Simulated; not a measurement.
# Ir2, PBE: a self-consistent calculation at fixed positions

Program: an electronic-structure code (development build), plane waves with its own PAW datasets. The cell is a known structure type with other elements put in, at an estimated volume. It was generated, and needn't be a real material.

## Input

Lengths are in Å, energies in eV and positions fractional. Keys for the starting density, mixing and convergence are left out.

```yaml
crystal:
  lattice:
    - [0.0, 0.0, 2.46501576]
    - [2.28956394, -2.17598082, 1.23250788]
    - [2.28956394, 2.17598082, -1.23250788]
  atoms:
    - { symbol: Ir, position: [0.443, 0.75, 0.25], spin: 1, spin_axis: [0.82803, 0.48535, -0.2807] }
    - { symbol: Ir, position: [0.557, 0.25, 0.75], spin: 1, spin_axis: [0.3365, 0.22256, 0.91501] }
kpoints:
  mp_grid: { grid: [8, 6, 6], shift: [0.0, 0.5, 0.5] }
magnetization:
  noncollinear: true
  spin_orbit: false
scf:
  occupations: { method: fermi_dirac }
hamiltonian:
  pseudopotentials: { kind: paw }
  xc: pbe
basis:
  ecutwfc: 420
```

## Result

- Free energy: -23866.7556 eV per cell, -11933.3778 eV per atom (its zero depends on the PAW datasets)
- Energy extrapolated to zero smearing: -23866.7293 eV per cell
- Valence electrons: 34
- k-points at the start of the run: 87
- Spin: spinor wavefunctions, with every site's spin moment under 0.01 μB

Electrons near each atom are the smooth valence density's integral over a sphere (radii in Å: Ir 1.40). The spheres may overlap, only waves up to 11 Å⁻¹ are summed, and the values aren't ionic charges.

| Atom | Electrons |
|---|---|
| Ir 1 | 17.19 |
| Ir 2 | 17.19 |

Long-wave Fourier components of the smooth valence density, as its integral over the cell times exp(-iG·r), in electrons:

| h k l | d, Å | Re | Im |
|---|---|---|---|
| 0 1 1 | 2.290 | 14.3 | 0.00 |
| 0 1 -1 | 2.176 | -13.2 | 0.00 |
| 1 0 -1 | 2.171 | 4.62 | 0.00 |
| 1 1 0 | 2.171 | 4.62 | 0.00 |
| 1 0 0 | 2.145 | -12.1 | 0.00 |
| 1 1 -1 | 2.145 | 12.1 | 0.00 |
| 0 0 2 | 1.577 | -6.63 | 0.00 |
| 0 2 0 | 1.577 | -6.63 | 0.00 |
| 1 0 -2 | 1.565 | 6.08 | 0.00 |
| 1 1 1 | 1.565 | -6.08 | 0.00 |
| 1 2 0 | 1.565 | 6.08 | 0.00 |
| 1 -1 -1 | 1.565 | -6.08 | 0.00 |
| 1 0 1 | 1.537 | -2.13 | 0.00 |
| 1 1 -2 | 1.537 | -2.14 | 0.00 |

This state isn't known to be the ground state.
